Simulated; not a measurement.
# Na3BBr, a composed functional: a self-consistent calculation at fixed positions

Program: an electronic-structure code (development build), plane waves with its own PAW datasets. The cell is a crystal's, with a point defect. It was generated, and needn't be a real material.

## Input

Lengths are in Å, energies in eV and positions fractional. Keys for the starting density, mixing and convergence are left out.

```yaml
crystal:
  lattice:
    - [4.427737, 0.031954, 0.002225]
    - [0.031954, 4.462652, -0.042342]
    - [0.002225, -0.042342, 4.436979]
  atoms:
    - { symbol: Na, position: [0.466832, 0.996966, 0.491855] }
    - { symbol: Na, position: [0.018009, 0.485458, 0.514034] }
    - { symbol: Na, position: [0.445454, 0.461612, 0.003823] }
    - { symbol: B, position: [0.492662, 0.490877, 0.514209] }
    - { symbol: Br, position: [0.966869, 0.995272, 0.015306] }
kpoints:
  mp_grid: { grid: [3, 3, 3], shift: [0, 0, 0] }
magnetization:
  spin_polarized: false
scf:
  occupations: { method: gaussian, width: 0.2428 }
hamiltonian:
  pseudopotentials: { kind: paw }
  xc:
    exchange: pbe
    correlation: pbe
    exx: { coeff: 0.203, omega: 0.141 }
basis:
  ecutwfc: 420
```

## Result

The hybrid ran on the mesh above. Its free energy and density were then corrected to a 4×4×4 mesh, by adding the change that a PBE run showed between the two meshes.

- Free energy: -7396.3110 eV per cell, -1479.2622 eV per atom (its zero depends on the PAW datasets)
- Valence electrons: 37
- k-points at the start of the run: 14
- Spin: not polarised

Electrons near each atom are the smooth valence density's integral over a sphere (radii in Å: Na 1.40, B 1.15, Br 1.40). The spheres may overlap, only waves up to 11 Å⁻¹ are summed, and the values aren't ionic charges.

| Atom | Electrons |
|---|---|
| Na 1 | 8.62 |
| Na 2 | 8.65 |
| Na 3 | 8.63 |
| B 4 | 2.54 |
| Br 5 | 6.12 |

Long-wave Fourier components of the smooth valence density, as its integral over the cell times exp(-iG·r), in electrons:

| h k l | d, Å | Re | Im |
|---|---|---|---|
| 0 1 0 | 4.462 | -4.87 | -2.35 |
| 0 0 1 | 4.436 | -5.10 | -0.16 |
| 1 0 0 | 4.427 | -4.69 | -4.10 |
| 0 1 -1 | 3.176 | -1.97 | 0.28 |
| 1 1 0 | 3.166 | -3.11 | 3.28 |
| 1 0 1 | 3.136 | -1.87 | 1.26 |
| 1 0 -1 | 3.132 | -1.88 | -0.04 |
| 1 -1 0 | 3.120 | -1.93 | 1.33 |
| 0 1 1 | 3.116 | -1.97 | -2.16 |
| 1 1 -1 | 2.592 | 18.4 | 5.52 |
| 1 -1 1 | 2.569 | 19.2 | 0.42 |
| 1 1 1 | 2.562 | 18.4 | 4.54 |
| 1 -1 -1 | 2.535 | 19.2 | 1.35 |
| 0 2 0 | 2.231 | 18.3 | 4.09 |

This state isn't known to be the ground state.
